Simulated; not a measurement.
# Hf2Zn4, PBE with spin-orbit coupling: a self-consistent calculation at fixed positions

Program: an electronic-structure code (development build), plane waves with its own PAW datasets. The cell is strained, with displaced atoms. It was generated, and needn't be a real material.

## Input

Lengths are in Å, energies in eV and positions fractional. Keys for the starting density, mixing and convergence are left out.

```yaml
crystal:
  lattice:
    - [-0.040679, 3.711635, 3.75799]
    - [3.614343, -0.012478, 3.729789]
    - [3.627594, 3.696685, -0.025728]
  atoms:
    - { symbol: Hf, position: [0.08532, 0.967693, 0.975966] }
    - { symbol: Hf, position: [0.296651, 0.226027, 0.199483] }
    - { symbol: Zn, position: [0.558996, 0.557002, 0.677665] }
    - { symbol: Zn, position: [0.08581, 0.666214, 0.598528] }
    - { symbol: Zn, position: [0.630346, 0.587467, 0.196386] }
    - { symbol: Zn, position: [0.593073, 0.091726, 0.65591] }
kpoints:
  mp_grid: { grid: [4, 4, 4], shift: [0.0, 0.0, 0.5] }
magnetization:
  noncollinear: true
  spin_orbit: true
scf:
  occupations: { method: fermi_dirac }
hamiltonian:
  pseudopotentials: { kind: paw_fr }
  xc: pbe
basis:
  ecutwfc: 420
```

## Result

- Free energy: -44755.7491 eV per cell, -7459.2915 eV per atom (its zero depends on the PAW datasets)
- Energy extrapolated to zero smearing: -44755.6516 eV per cell
- Valence electrons: 100
- k-points at the start of the run: 32
- Spin: spinor wavefunctions, with every site's spin moment under 0.01 μB

Electrons near each atom are the smooth valence density's integral over a sphere (radii in Å: Hf 1.40, Zn 1.40). The spheres may overlap, only waves up to 11 Å⁻¹ are summed, and the values aren't ionic charges.

| Atom | Electrons |
|---|---|
| Hf 1 | 23.97 |
| Hf 2 | 24.00 |
| Zn 3 | 11.71 |
| Zn 4 | 11.47 |
| Zn 5 | 11.52 |
| Zn 6 | 11.64 |

Long-wave Fourier components of the smooth valence density, as its integral over the cell times exp(-iG·r), in electrons:

| h k l | d, Å | Re | Im |
|---|---|---|---|
| 1 0 0 | 4.307 | -3.90 | -19.6 |
| 0 0 1 | 4.284 | 12.6 | -3.18 |
| 0 1 0 | 4.263 | 9.19 | -4.61 |
| 1 1 1 | 4.244 | -0.14 | 4.86 |
| 1 1 0 | 3.756 | 4.41 | -1.10 |
| 1 0 1 | 3.710 | -0.03 | -9.77 |
| 0 1 1 | 3.641 | 2.74 | -2.16 |
| 2 1 1 | 2.640 | 30.3 | -20.6 |
| 0 1 -1 | 2.639 | 30.8 | -7.71 |
| 1 0 -1 | 2.634 | 23.0 | -14.6 |
| 1 -1 0 | 2.608 | 26.3 | -23.2 |
| 1 2 1 | 2.596 | 34.1 | -5.05 |
| 1 1 2 | 2.589 | 30.7 | 13.0 |
| 2 1 0 | 2.267 | 18.1 | 13.0 |

This state isn't known to be the ground state.
